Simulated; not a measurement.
# N4C4Na4Se4, r2SCAN: a self-consistent calculation at fixed positions

Program: an electronic-structure code (development build), plane waves with its own PAW datasets. The cell is a slab in vacuum. It was generated, and needn't be a real material.

## Input

Lengths are in Å, energies in eV and positions fractional. Keys for the starting density, mixing and convergence are left out.

```yaml
crystal:
  lattice:
    - [4.312166, 0.0, 0.0]
    - [-0.066243, -5.650604, 0.0]
    - [0.0, 0.0, 25.498703]
  atoms:
    - { symbol: "N", position: [0.765309, 0.760646, 0.428169] }
    - { symbol: "N", position: [0.746434, 0.814548, 0.165116] }
    - { symbol: "N", position: [0.247315, 0.33341, 0.358458] }
    - { symbol: "N", position: [0.23654, 0.215545, 0.096957] }
    - { symbol: C, position: [0.741711, 0.942347, 0.452084] }
    - { symbol: C, position: [0.7521, 0.652659, 0.190827] }
    - { symbol: C, position: [0.236767, 0.177079, 0.331076] }
    - { symbol: C, position: [0.267568, 0.3954, 0.071119] }
    - { symbol: Na, position: [0.773109, 0.945766, 0.075602] }
    - { symbol: Na, position: [0.753216, 0.60187, 0.337356] }
    - { symbol: Na, position: [0.245093, 0.088482, 0.187532] }
    - { symbol: Na, position: [0.252489, 0.486071, 0.450284] }
    - { symbol: Se, position: [0.795006, 0.202735, 0.485312] }
    - { symbol: Se, position: [0.746083, 0.402308, 0.232055] }
    - { symbol: Se, position: [0.271702, 0.919426, 0.295656] }
    - { symbol: Se, position: [0.259245, 0.631792, 0.030321] }
kpoints:
  mp_grid: { grid: [4, 3, 1], shift: [0.5, 0.0, 0.0] }
magnetization:
  spin_polarized: false
scf:
  occupations: { method: gaussian, width: 0.05 }
  lower_state_search: "off"
hamiltonian:
  pseudopotentials: { kind: paw }
  xc: r2scan
basis:
  ecutwfc: 500
```

## Result

- Free energy: -30416.5811 eV per cell, -1901.0363 eV per atom (its zero depends on the PAW datasets)
- Energy extrapolated to zero smearing: -30416.5811 eV per cell
- Valence electrons: 136
- k-points at the start of the run: 6
- Spin: not polarised

Electrons near each atom are the smooth valence density's integral over a sphere (radii in Å: N 1.02, C 1.06, Na 1.40, Se 1.40). The spheres may overlap, only waves up to 11 Å⁻¹ are summed, and the values aren't ionic charges.

| Atom | Electrons |
|---|---|
| N 1 | 5.27 |
| N 2 | 5.45 |
| N 3 | 5.45 |
| N 4 | 5.23 |
| C 5 | 4.73 |
| C 6 | 4.95 |
| C 7 | 5.01 |
| C 8 | 4.70 |
| Na 9 | 8.21 |
| Na 10 | 8.23 |
| Na 11 | 8.24 |
| Na 12 | 8.24 |
| Se 13 | 15.48 |
| Se 14 | 15.38 |
| Se 15 | 15.47 |
| Se 16 | 15.48 |

Long-wave Fourier components of the smooth valence density, as the integral over the cell of the density times exp(-iG·r), in electrons:

| h k l | d, Å | Re | Im |
|---|---|---|---|
| 0 0 1 | 25.499 | -6.44 | -81.4 |
| 0 0 2 | 12.749 | 5.54 | 1.26 |
| 0 0 3 | 8.500 | -2.38 | -17.1 |
| 0 0 4 | 6.375 | 26.0 | -6.33 |
| 0 1 0 | 5.651 | -3.85 | -2.75 |
| 0 1 1 | 5.517 | -2.45 | 15.7 |
| 0 1 -1 | 5.517 | -2.01 | 16.7 |
| 0 1 2 | 5.166 | -8.13 | -6.25 |
| 0 1 -2 | 5.166 | -4.17 | 5.52 |
| 0 0 5 | 5.100 | -11.4 | -31.7 |
| 0 1 3 | 4.706 | -3.58 | 26.6 |
| 0 1 -3 | 4.706 | -14.5 | 22.0 |
| 1 0 0 | 4.312 | 2.68 | -0.43 |
| 1 0 1 | 4.252 | -3.86 | -18.0 |

This state isn't known to be the ground state.
